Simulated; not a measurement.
# TaCuN2, r2SCAN0: a self-consistent calculation at fixed positions

Program: an electronic-structure code (development build), plane waves with its own PAW datasets. The cell matches entry 4030363 of the Crystallography Open Database, at 1.000 times its volume per atom.

## Input

Lengths are in Å, energies in eV and positions fractional. Keys for the starting density, mixing and convergence are left out.

```yaml
crystal:
  lattice:
    - [3.135885, 0.0, 0.0]
    - [-1.567942, 2.71576, 0.0]
    - [0.0, -1.810503, 5.812456]
  atoms:
    - { symbol: Ta, position: [0.5, 0.0, 0.5] }
    - { symbol: Cu, position: [0.0, 0.0, 0.0], spin: 1.0 }
    - { symbol: "N", position: [0.119, 0.238, 0.357] }
    - { symbol: "N", position: [0.881, 0.762, 0.643] }
kpoints:
  mp_grid: { grid: [4, 4, 2], shift: [0, 0, 0] }
magnetization:
  spin_polarized: true
scf:
  occupations: { method: fermi_dirac }
hamiltonian:
  pseudopotentials: { kind: paw }
  xc: r2scan0
basis:
  ecutwfc: 500
```

## Result

The hybrid ran on the mesh above. Its free energy and density were then corrected to a 7×7×3 mesh, by adding the change that an r2SCAN run showed between the two meshes.

- Free energy: -17339.5793 eV per cell, -4334.8948 eV per atom (its zero depends on the PAW datasets)
- Valence electrons: 42
- k-points at the start of the run: 14
- Spin: collinear, with every site's spin moment under 0.01 μB

Electrons near each atom are the smooth valence density's integral over a sphere (radii in Å: Ta 1.40, Cu 1.40, N 1.02). The spheres may overlap, only waves up to 11 Å⁻¹ are summed, and the values aren't ionic charges.

| Atom | Electrons |
|---|---|
| Ta 1 | 12.13 |
| Cu 2 | 18.39 |
| N 3 | 5.28 |
| N 4 | 5.28 |

Long-wave Fourier components of the smooth valence density, as its integral over the cell times exp(-iG·r), in electrons:

| h k l | d, Å | Re | Im |
|---|---|---|---|
| 0 0 1 | 5.812 | 1.34 | 0.00 |
| 0 0 2 | 2.906 | 19.1 | 0.00 |
| 0 1 -1 | 2.683 | 13.0 | 0.00 |
| 1 -1 0 | 2.683 | 13.0 | 0.00 |
| 1 0 0 | 2.683 | 13.0 | 0.00 |
| 0 1 0 | 2.593 | 19.4 | 0.00 |
| 1 -1 1 | 2.593 | 19.4 | 0.00 |
| 1 0 -1 | 2.593 | 19.4 | 0.00 |
| 0 1 -2 | 2.305 | 11.9 | 0.00 |
| 1 -1 -1 | 2.305 | 11.9 | 0.00 |
| 1 0 1 | 2.305 | 11.9 | 0.00 |
| 0 1 1 | 2.143 | 4.13 | 0.00 |
| 1 0 -2 | 2.143 | 4.13 | 0.00 |
| 1 -1 2 | 2.143 | 4.13 | 0.00 |

This state isn't known to be the ground state.
